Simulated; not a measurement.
# Ni4Sm2P4, PBE: a self-consistent calculation at fixed positions

Program: an electronic-structure code (development build), plane waves with its own PAW datasets. The cell is disordered. It was generated, and needn't be a real material.

## Input

Lengths are in Å, energies in eV and positions fractional. Keys for the starting density, mixing and convergence are left out.

```yaml
crystal:
  lattice:
    - [4.860772, 0.631763, -0.306323]
    - [-0.417186, 5.440672, -1.180086]
    - [0.605264, -0.731315, 5.856101]
  atoms:
    - { symbol: Ni, position: [0.580354, 0.399277, 0.116115] }
    - { symbol: Ni, position: [0.040028, 0.107996, 0.237333] }
    - { symbol: Ni, position: [0.83524, 0.385651, 0.773472] }
    - { symbol: Ni, position: [0.077594, 0.529487, 0.248774] }
    - { symbol: Sm, position: [0.207406, 0.956453, 0.627278] }
    - { symbol: Sm, position: [0.559655, 0.887712, 0.060394] }
    - { symbol: P, position: [0.375016, 0.42136, 0.798013] }
    - { symbol: P, position: [0.07341, 0.725268, 0.939093] }
    - { symbol: P, position: [0.515354, 0.514064, 0.506059] }
    - { symbol: P, position: [0.724965, 0.817251, 0.460975] }
kpoints:
  mp_grid: { grid: [4, 4, 3], shift: [0.0, 0.5, 0.5] }
magnetization:
  spin_polarized: false
scf:
  occupations: { method: fermi_dirac }
  lower_state_search: "off"
hamiltonian:
  pseudopotentials: { kind: paw }
  xc: pbe
basis:
  ecutwfc: 420
```

## Result

- Free energy: -42863.7771 eV per cell, -4286.3777 eV per atom (its zero depends on the PAW datasets)
- Energy extrapolated to zero smearing: -42863.0738 eV per cell
- Valence electrons: 124
- k-points at the start of the run: 24
- Spin: not polarised

Electrons near each atom are the smooth valence density's integral over a sphere (radii in Å: Ni 1.38, Sm 1.40, P 1.39). The spheres may overlap, only waves up to 11 Å⁻¹ are summed, and the values aren't ionic charges.

| Atom | Electrons |
|---|---|
| Ni 1 | 18.04 |
| Ni 2 | 17.63 |
| Ni 3 | 17.88 |
| Ni 4 | 17.71 |
| Sm 5 | 14.06 |
| Sm 6 | 14.02 |
| P 7 | 5.46 |
| P 8 | 5.26 |
| P 9 | 5.23 |
| P 10 | 4.98 |

Long-wave Fourier components of the smooth valence density, as the integral over the cell of the density times exp(-iG·r), in electrons:

| h k l | d, Å | Re | Im |
|---|---|---|---|
| 0 0 1 | 5.580 | 16.4 | -18.9 |
| 0 1 0 | 5.242 | -12.6 | -10.4 |
| 1 0 0 | 4.895 | 12.5 | 2.46 |
| 0 1 -1 | 4.696 | -8.04 | -6.53 |
| 1 0 1 | 3.771 | -20.8 | 6.63 |
| 1 1 0 | 3.724 | 11.8 | -22.6 |
| 1 0 -1 | 3.595 | -6.35 | 19.5 |
| 1 -1 0 | 3.448 | -7.88 | -8.52 |
| 1 1 -1 | 3.438 | -14.4 | -0.56 |
| 1 -1 1 | 3.342 | 11.1 | -12.0 |
| 0 1 1 | 3.303 | -10.2 | -3.26 |
| 0 1 -2 | 2.905 | 17.7 | 27.3 |
| 1 1 1 | 2.841 | 15.0 | 5.59 |
| 0 0 2 | 2.790 | -28.8 | -22.6 |

This state isn't known to be the ground state. Spin polarisation was switched off, and a magnetic state may lie much lower.
